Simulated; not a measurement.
# SnLuAu, r2SCAN: a self-consistent calculation at fixed positions

Program: an electronic-structure code (development build), plane waves with its own PAW datasets. The cell matches entry 1510228 of the Crystallography Open Database, at 1.009 times its volume per atom.

## Input

Lengths are in Å, energies in eV and positions fractional. Keys for the starting density, mixing and convergence are left out.

```yaml
crystal:
  lattice:
    - [0.0, 3.292822, 3.292822]
    - [3.292822, 0.0, 3.292822]
    - [3.292822, 3.292822, 0.0]
  atoms:
    - { symbol: Sn, position: [0.0, 0.0, 0.0] }
    - { symbol: Lu, position: [0.5, 0.5, 0.5] }
    - { symbol: Au, position: [0.25, 0.25, 0.25] }
kpoints:
  mp_grid: { grid: [5, 5, 5], shift: [0.0, 0.0, 0.0] }
magnetization:
  spin_polarized: false
scf:
  occupations: { method: fermi_dirac }
  lower_state_search: "off"
hamiltonian:
  pseudopotentials: { kind: paw }
  xc: r2scan
basis:
  ecutwfc: 500
```

## Result

- Free energy: -33948.4909 eV per cell, -11316.1636 eV per atom (its zero depends on the PAW datasets)
- Energy extrapolated to zero smearing: -33948.4856 eV per cell
- Valence electrons: 58
- k-points at the start of the run: 10
- Spin: not polarised

Electrons near each atom are the smooth valence density's integral over a sphere (radii in Å: Sn 1.40, Lu 1.40, Au 1.40). The spheres may overlap, only waves up to 11 Å⁻¹ are summed, and the values aren't ionic charges.

| Atom | Electrons |
|---|---|
| Sn 1 | 12.33 |
| Lu 2 | 22.88 |
| Au 3 | 18.09 |

Long-wave Fourier components of the smooth valence density, as its integral over the cell times exp(-iG·r), in electrons:

| h k l | d, Å | Re | Im |
|---|---|---|---|
| 0 0 1 | 3.802 | -9.55 | -14.0 |
| 0 1 0 | 3.802 | -9.55 | -14.0 |
| 1 0 0 | 3.802 | -9.55 | -14.0 |
| 1 1 1 | 3.802 | -9.55 | 14.0 |
| 0 1 1 | 3.293 | 14.2 | 0.00 |
| 1 0 1 | 3.293 | 14.2 | 0.00 |
| 1 1 0 | 3.293 | 14.2 | 0.00 |
| 0 1 -1 | 2.328 | 29.5 | 0.00 |
| 1 0 -1 | 2.328 | 29.5 | 0.00 |
| 1 1 2 | 2.328 | 29.5 | 0.00 |
| 1 2 1 | 2.328 | 29.5 | 0.00 |
| 1 -1 0 | 2.328 | 29.5 | 0.00 |
| 2 1 1 | 2.328 | 29.5 | 0.00 |
| 0 1 2 | 1.986 | -7.35 | 6.81 |

This state isn't known to be the ground state.
